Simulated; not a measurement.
# Cu4Zn2B2Se8, a composed functional: a self-consistent calculation at fixed positions

Program: an electronic-structure code (development build), plane waves with its own PAW datasets. The cell is a known structure type with other elements put in, at an estimated volume. It was generated, and needn't be a real material.

## Input

Lengths are in Å, energies in eV and positions fractional. Keys for the starting density, mixing and convergence are left out.

```yaml
crystal:
  lattice:
    - [7.657468, 0.0, 0.0]
    - [0.0, 6.589475, 0.0]
    - [0.0, 0.0, 6.321061]
  atoms:
    - { symbol: Cu, position: [0.24741, 0.17426, 0.33723] }
    - { symbol: Cu, position: [0.25259, 0.82574, 0.83723] }
    - { symbol: Cu, position: [0.75259, 0.17426, 0.33723] }
    - { symbol: Cu, position: [0.74741, 0.82574, 0.83723] }
    - { symbol: Zn, position: [0.0, 0.34747, 0.84124] }
    - { symbol: Zn, position: [0.5, 0.65253, 0.34124] }
    - { symbol: B, position: [0.0, 0.6743, 0.3451] }
    - { symbol: B, position: [0.5, 0.3257, 0.8451] }
    - { symbol: Se, position: [0.0, 0.3611, 0.4632] }
    - { symbol: Se, position: [0.5, 0.6389, 0.9632] }
    - { symbol: Se, position: [0.0, 0.6784, 0.9961] }
    - { symbol: Se, position: [0.5, 0.3216, 0.4961] }
    - { symbol: Se, position: [0.26269, 0.1724, 0.9589] }
    - { symbol: Se, position: [0.23731, 0.8276, 0.4589] }
    - { symbol: Se, position: [0.73731, 0.1724, 0.9589] }
    - { symbol: Se, position: [0.76269, 0.8276, 0.4589] }
kpoints:
  mp_grid: { grid: [3, 3, 3], shift: [0.0, 0.5, 0.5] }
magnetization:
  spin_polarized: false
scf:
  occupations: { method: fermi_dirac }
  lower_state_search: "off"
hamiltonian:
  pseudopotentials: { kind: paw }
  xc:
    exchange: { pbe: { weight: 1.0, kappa: 1.127, mu: 0.1855 } }
    correlation: pbesol
basis:
  ecutwfc: 420
```

## Result

- Free energy: -77094.9716 eV per cell, -4818.4357 eV per atom (its zero depends on the PAW datasets)
- Energy extrapolated to zero smearing: -77094.8543 eV per cell
- Valence electrons: 234
- k-points at the start of the run: 8
- Spin: not polarised

Electrons near each atom are the smooth valence density's integral over a sphere (radii in Å: Cu 1.40, Zn 1.40, B 1.15, Se 1.40). The spheres may overlap, only waves up to 11 Å⁻¹ are summed, and the values aren't ionic charges.

| Atom | Electrons |
|---|---|
| Cu 1 | 18.68 |
| Cu 2 | 18.68 |
| Cu 3 | 18.68 |
| Cu 4 | 18.68 |
| Zn 5 | 11.45 |
| Zn 6 | 11.45 |
| B 7 | 2.55 |
| B 8 | 2.55 |
| Se 9 | 15.16 |
| Se 10 | 15.16 |
| Se 11 | 15.18 |
| Se 12 | 15.18 |
| Se 13 | 15.15 |
| Se 14 | 15.15 |
| Se 15 | 15.15 |
| Se 16 | 15.15 |

Long-wave Fourier components of the smooth valence density, as its integral over the cell times exp(-iG·r), in electrons:

| h k l | d, Å | Re | Im |
|---|---|---|---|
| 0 1 0 | 6.590 | 13.7 | 0.00 |
| 1 1 0 | 4.995 | 0.00 | -6.45 |
| 1 -1 0 | 4.995 | 0.00 | 6.45 |
| 1 0 1 | 4.875 | 4.65 | 6.07 |
| 1 0 -1 | 4.875 | 4.65 | -6.07 |
| 0 1 1 | 4.562 | -27.3 | 18.4 |
| 0 1 -1 | 4.562 | 27.3 | 18.4 |
| 1 1 1 | 3.919 | -2.33 | -5.30 |
| 1 1 -1 | 3.919 | -2.33 | 5.30 |
| 1 -1 1 | 3.919 | -2.33 | -5.30 |
| 1 -1 -1 | 3.919 | -2.33 | 5.30 |
| 2 0 0 | 3.829 | -41.1 | 0.00 |
| 2 1 0 | 3.311 | -85.5 | 0.00 |
| 2 -1 0 | 3.311 | -85.5 | 0.00 |

This state isn't known to be the ground state.
